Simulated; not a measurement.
# Se4Fe2, r2SCAN: a self-consistent calculation at fixed positions

Program: an electronic-structure code (development build), plane waves with its own PAW datasets. The cell is a known structure type with other elements put in, at an estimated volume. It was generated, and needn't be a real material.

## Input

Lengths are in Å, energies in eV and positions fractional. Keys for the starting density, mixing and convergence are left out.

```yaml
crystal:
  lattice:
    - [1.63249, 2.827554, 0.0]
    - [-1.63249, 2.827554, 0.0]
    - [0.0, 0.0, 12.809684]
  atoms:
    - { symbol: Se, position: [0.3333, 0.3334, 0.625] }
    - { symbol: Se, position: [0.6666, 0.6667, 0.125] }
    - { symbol: Se, position: [0.3333, 0.3334, 0.875] }
    - { symbol: Se, position: [0.6667, 0.6667, 0.375] }
    - { symbol: Fe, position: [0.3333, 0.3334, 0.25], spin: 4.0 }
    - { symbol: Fe, position: [0.6666, 0.6667, 0.75], spin: 4.0 }
kpoints:
  mp_grid: { grid: [6, 6, 2], shift: [0.0, 0.0, 0.5] }
magnetization:
  spin_polarized: true
scf:
  occupations: { method: fermi_dirac }
hamiltonian:
  pseudopotentials: { kind: paw }
  xc: r2scan
basis:
  ecutwfc: 500
```

## Result

- Free energy: -30885.1961 eV per cell, -5147.5327 eV per atom (its zero depends on the PAW datasets)
- Energy extrapolated to zero smearing: -30885.1244 eV per cell
- Valence electrons: 96
- k-points at the start of the run: 36
- Spin: collinear
- Total spin moment of the cell: about 5.0 μB

Electrons near each atom are the smooth valence density's integral over a sphere (radii in Å: Se 1.40, Fe 1.40). The spheres may overlap, only waves up to 11 Å⁻¹ are summed, and the values aren't ionic charges. The spin moments are the program's own, from other spheres that don't overlap.

| Atom | Electrons | Spin moment, μB |
|---|---|---|
| Se 1 | 15.03 | -0.10 |
| Se 2 | 15.03 | -0.10 |
| Se 3 | 15.03 | -0.10 |
| Se 4 | 15.03 | -0.10 |
| Fe 5 | 15.68 | 2.70 |
| Fe 6 | 15.68 | 2.70 |

Long-wave Fourier components of the smooth valence density, as the integral over the cell of the density times exp(-iG·r), in electrons:

| h k l | d, Å | Re | Im |
|---|---|---|---|
| 0 0 2 | 6.405 | -29.3 | 0.00 |
| 0 0 4 | 3.202 | -21.7 | 0.00 |
| 0 1 0 | 2.828 | -31.9 | 0.01 |
| 1 0 0 | 2.828 | -31.9 | -0.01 |
| 1 1 0 | 2.828 | -31.9 | 0.00 |
| 0 1 1 | 2.761 | 6.40 | 0.00 |
| 0 1 -1 | 2.761 | -6.40 | 0.00 |
| 1 0 1 | 2.761 | 6.40 | 0.00 |
| 1 0 -1 | 2.761 | -6.40 | 0.00 |
| 1 1 1 | 2.761 | -6.39 | 0.00 |
| 1 1 -1 | 2.761 | 6.40 | -0.01 |
| 0 1 2 | 2.587 | 10.4 | 0.00 |
| 0 1 -2 | 2.587 | 10.4 | 0.00 |
| 1 0 2 | 2.587 | 10.4 | 0.01 |

This state isn't known to be the ground state.
